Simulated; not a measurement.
# Si4Ba2, a composed functional: a self-consistent calculation at fixed positions

Program: an electronic-structure code (development build), plane waves with its own PAW datasets. The cell is a known structure type with other elements put in, at an estimated volume. It was generated, and needn't be a real material.

## Input

Lengths are in Å, energies in eV and positions fractional. Keys for the starting density, mixing and convergence are left out.

```yaml
crystal:
  lattice:
    - [4.013494, 0.0, 0.0]
    - [0.0, 4.013494, 0.0]
    - [0.0, 0.0, 8.220177]
  atoms:
    - { symbol: Si, position: [0.0, 0.5, 0.33] }
    - { symbol: Si, position: [0.5, 0.0, 0.67] }
    - { symbol: Si, position: [0.0, 0.0, 0.0] }
    - { symbol: Si, position: [0.5, 0.5, 0.0] }
    - { symbol: Ba, position: [0.0, 0.5, 0.735] }
    - { symbol: Ba, position: [0.5, 0.0, 0.265] }
kpoints:
  mp_grid: { grid: [5, 5, 3], shift: [0.0, 0.0, 0.0] }
magnetization:
  spin_polarized: false
scf:
  occupations: { method: methfessel_paxton, width: 0.0164 }
  lower_state_search: "off"
hamiltonian:
  pseudopotentials: { kind: paw }
  xc: { exchange: r2scan, correlation: pbe }
basis:
  ecutwfc: 500
```

## Result

- Free energy: -14477.1646 eV per cell, -2412.8608 eV per atom (its zero depends on the PAW datasets)
- Energy extrapolated to zero smearing: -14477.1645 eV per cell
- Valence electrons: 36
- k-points at the start of the run: 12
- Spin: not polarised

Electrons near each atom are the smooth valence density's integral over a sphere (radii in Å: Si 1.40, Ba 1.40). The spheres may overlap, only waves up to 11 Å⁻¹ are summed, and the values aren't ionic charges.

| Atom | Electrons |
|---|---|
| Si 1 | 3.06 |
| Si 2 | 3.06 |
| Si 3 | 3.17 |
| Si 4 | 3.17 |
| Ba 5 | 7.70 |
| Ba 6 | 7.70 |

Long-wave Fourier components of the smooth valence density, as its integral over the cell times exp(-iG·r), in electrons:

| h k l | d, Å | Re | Im |
|---|---|---|---|
| 0 0 1 | 8.220 | 1.92 | 0.00 |
| 0 0 2 | 4.110 | -8.87 | 0.00 |
| 0 1 1 | 3.607 | 0.00 | -6.38 |
| 0 1 -1 | 3.607 | 0.00 | 6.38 |
| 1 0 1 | 3.607 | 0.00 | 6.38 |
| 1 0 -1 | 3.607 | 0.00 | -6.38 |
| 0 1 2 | 2.872 | 0.00 | -0.27 |
| 0 1 -2 | 2.872 | 0.00 | 0.27 |
| 1 0 2 | 2.872 | 0.00 | 0.27 |
| 1 0 -2 | 2.872 | 0.00 | -0.27 |
| 1 1 0 | 2.838 | -5.91 | 0.00 |
| 1 -1 0 | 2.838 | -5.91 | 0.00 |
| 0 0 3 | 2.740 | 4.45 | 0.00 |
| 1 1 1 | 2.683 | 2.47 | 0.00 |

This state isn't known to be the ground state.
